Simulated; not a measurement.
# C4La2B4, a composed functional: a self-consistent calculation at fixed positions

Program: an electronic-structure code (development build), plane waves with its own PAW datasets. The cell is strained, with displaced atoms. It was generated, and needn't be a real material.

## Input

Lengths are in Å, energies in eV and positions fractional. Keys for the starting density, mixing and convergence are left out.

```yaml
crystal:
  lattice:
    - [3.964931, -0.094448, -0.210233]
    - [-0.094448, 3.687475, 0.014454]
    - [-0.435873, 0.029967, 7.992912]
  atoms:
    - { symbol: C, position: [0.17403, 0.500998, 0.246357] }
    - { symbol: C, position: [0.48521, 0.80919, 0.742118] }
    - { symbol: C, position: [0.842991, 0.483455, 0.245167] }
    - { symbol: C, position: [0.494595, 0.172514, 0.730347] }
    - { symbol: La, position: [0.004762, 0.990224, 0.000513] }
    - { symbol: La, position: [0.984879, 0.948285, 0.493062] }
    - { symbol: B, position: [0.5068, 0.202066, 0.26849] }
    - { symbol: B, position: [0.235398, 0.511932, 0.750103] }
    - { symbol: B, position: [0.460044, 0.770155, 0.238651] }
    - { symbol: B, position: [0.765906, 0.455168, 0.752543] }
kpoints:
  mp_grid: { grid: [5, 5, 3], shift: [0.5, 0.5, 0.5] }
magnetization:
  spin_polarized: false
scf:
  occupations: { method: fermi_dirac }
  lower_state_search: "off"
hamiltonian:
  pseudopotentials: { kind: paw }
  xc: { exchange: rpw86, correlation: lda }
total_charge: 1
basis:
  ecutwfc: 420
```

## Result

- Free energy: -14444.3860 eV per cell, -1444.4386 eV per atom (its zero depends on the PAW datasets)
- Energy extrapolated to zero smearing: -14444.3398 eV per cell
- Valence electrons: 49
- k-points at the start of the run: 38
- Spin: not polarised

Electrons near each atom are the smooth valence density's integral over a sphere (radii in Å: C 1.06, La 1.40, B 1.15). The spheres may overlap, only waves up to 11 Å⁻¹ are summed, and the values aren't ionic charges.

| Atom | Electrons |
|---|---|
| C 1 | 4.68 |
| C 2 | 4.64 |
| C 3 | 4.46 |
| C 4 | 4.65 |
| La 5 | 8.24 |
| La 6 | 8.25 |
| B 7 | 3.36 |
| B 8 | 3.61 |
| B 9 | 3.60 |
| B 10 | 3.51 |

Long-wave Fourier components of the smooth valence density, as its integral over the cell times exp(-iG·r), in electrons:

| h k l | d, Å | Re | Im |
|---|---|---|---|
| 0 0 1 | 7.959 | -0.52 | -0.44 |
| 0 0 2 | 3.979 | -7.92 | -0.66 |
| 1 0 0 | 3.944 | 5.34 | -0.55 |
| 1 0 -1 | 3.695 | 0.87 | 4.08 |
| 0 1 0 | 3.684 | 4.48 | 1.66 |
| 1 0 1 | 3.392 | 0.54 | -5.12 |
| 0 1 1 | 3.348 | -0.10 | 2.34 |
| 0 1 -1 | 3.338 | -0.31 | -3.86 |
| 1 0 -2 | 2.964 | 12.9 | 0.09 |
| 1 -1 0 | 2.760 | 0.48 | -0.79 |
| 0 1 2 | 2.708 | 11.0 | 1.68 |
| 0 1 -2 | 2.698 | 10.8 | 1.27 |
| 1 -1 -1 | 2.673 | 0.04 | 0.23 |
| 1 0 2 | 2.662 | 10.3 | 1.66 |

This state isn't known to be the ground state.
